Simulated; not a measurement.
# Ge4Ag4S4, PBE: a self-consistent calculation at fixed positions

Program: an electronic-structure code (development build), plane waves with its own PAW datasets. The cell is a known structure type with other elements put in, then strained and with its atoms displaced. It was generated, and needn't be a real material.

## Input

Lengths are in Å, energies in eV and positions fractional. Keys for the starting density, mixing and convergence are left out.

```yaml
crystal:
  lattice:
    - [5.91516, 0.056033, 0.008908]
    - [0.056564, 6.132703, -0.030099]
    - [0.008874, -0.029702, 6.000812]
  atoms:
    - { symbol: Ge, position: [0.420296, 0.122594, 0.618685] }
    - { symbol: Ge, position: [0.625906, 0.849493, 0.0563] }
    - { symbol: Ge, position: [0.058421, 0.136289, 0.16828] }
    - { symbol: Ge, position: [0.963624, 0.890263, 0.628718] }
    - { symbol: Ag, position: [0.014333, 0.782169, 0.032095] }
    - { symbol: Ag, position: [0.029322, 0.222425, 0.515213] }
    - { symbol: Ag, position: [0.49357, 0.728288, 0.525099] }
    - { symbol: Ag, position: [0.505007, 0.257655, 0.003272] }
    - { symbol: S, position: [0.678876, 0.328254, 0.341347] }
    - { symbol: S, position: [0.376962, 0.618885, 0.905748] }
    - { symbol: S, position: [0.880549, 0.347563, 0.856647] }
    - { symbol: S, position: [0.138521, 0.611195, 0.388278] }
kpoints:
  mp_grid: { grid: [3, 3, 3], shift: [0.0, 0.0, 0.0] }
magnetization:
  spin_polarized: false
scf:
  occupations: { method: fermi_dirac }
  lower_state_search: "off"
hamiltonian:
  pseudopotentials: { kind: paw }
  xc: pbe
basis:
  ecutwfc: 420
```

## Result

- Free energy: -51145.5549 eV per cell, -4262.1296 eV per atom (its zero depends on the PAW datasets)
- Energy extrapolated to zero smearing: -51145.4780 eV per cell
- Valence electrons: 156
- k-points at the start of the run: 14
- Spin: not polarised

Electrons near each atom are the smooth valence density's integral over a sphere (radii in Å: Ge 1.40, Ag 1.40, S 1.32). The spheres may overlap, only waves up to 11 Å⁻¹ are summed, and the values aren't ionic charges.

| Atom | Electrons |
|---|---|
| Ge 1 | 12.86 |
| Ge 2 | 12.99 |
| Ge 3 | 13.26 |
| Ge 4 | 13.08 |
| Ag 5 | 18.45 |
| Ag 6 | 18.88 |
| Ag 7 | 18.18 |
| Ag 8 | 18.39 |
| S 9 | 5.41 |
| S 10 | 5.49 |
| S 11 | 5.39 |
| S 12 | 5.40 |

Long-wave Fourier components of the smooth valence density, as its integral over the cell times exp(-iG·r), in electrons:

| h k l | d, Å | Re | Im |
|---|---|---|---|
| 0 1 0 | 6.132 | 24.9 | -2.10 |
| 0 0 1 | 6.001 | 0.70 | 2.14 |
| 1 0 0 | 5.914 | 4.78 | -2.93 |
| 0 1 -1 | 4.310 | 1.67 | 2.21 |
| 1 1 0 | 4.297 | 5.27 | -0.87 |
| 0 1 1 | 4.268 | -3.52 | 7.22 |
| 1 0 1 | 4.219 | -2.69 | 1.66 |
| 1 -1 0 | 4.218 | 17.4 | 1.91 |
| 1 0 -1 | 4.206 | -5.90 | 18.3 |
| 1 1 -1 | 3.502 | 5.13 | 38.6 |
| 1 1 1 | 3.486 | -6.96 | 33.0 |
| 1 -1 1 | 3.465 | 6.47 | -29.5 |
| 1 -1 -1 | 3.436 | -8.02 | -24.8 |
| 0 2 0 | 3.066 | -52.6 | -2.74 |

This state isn't known to be the ground state.
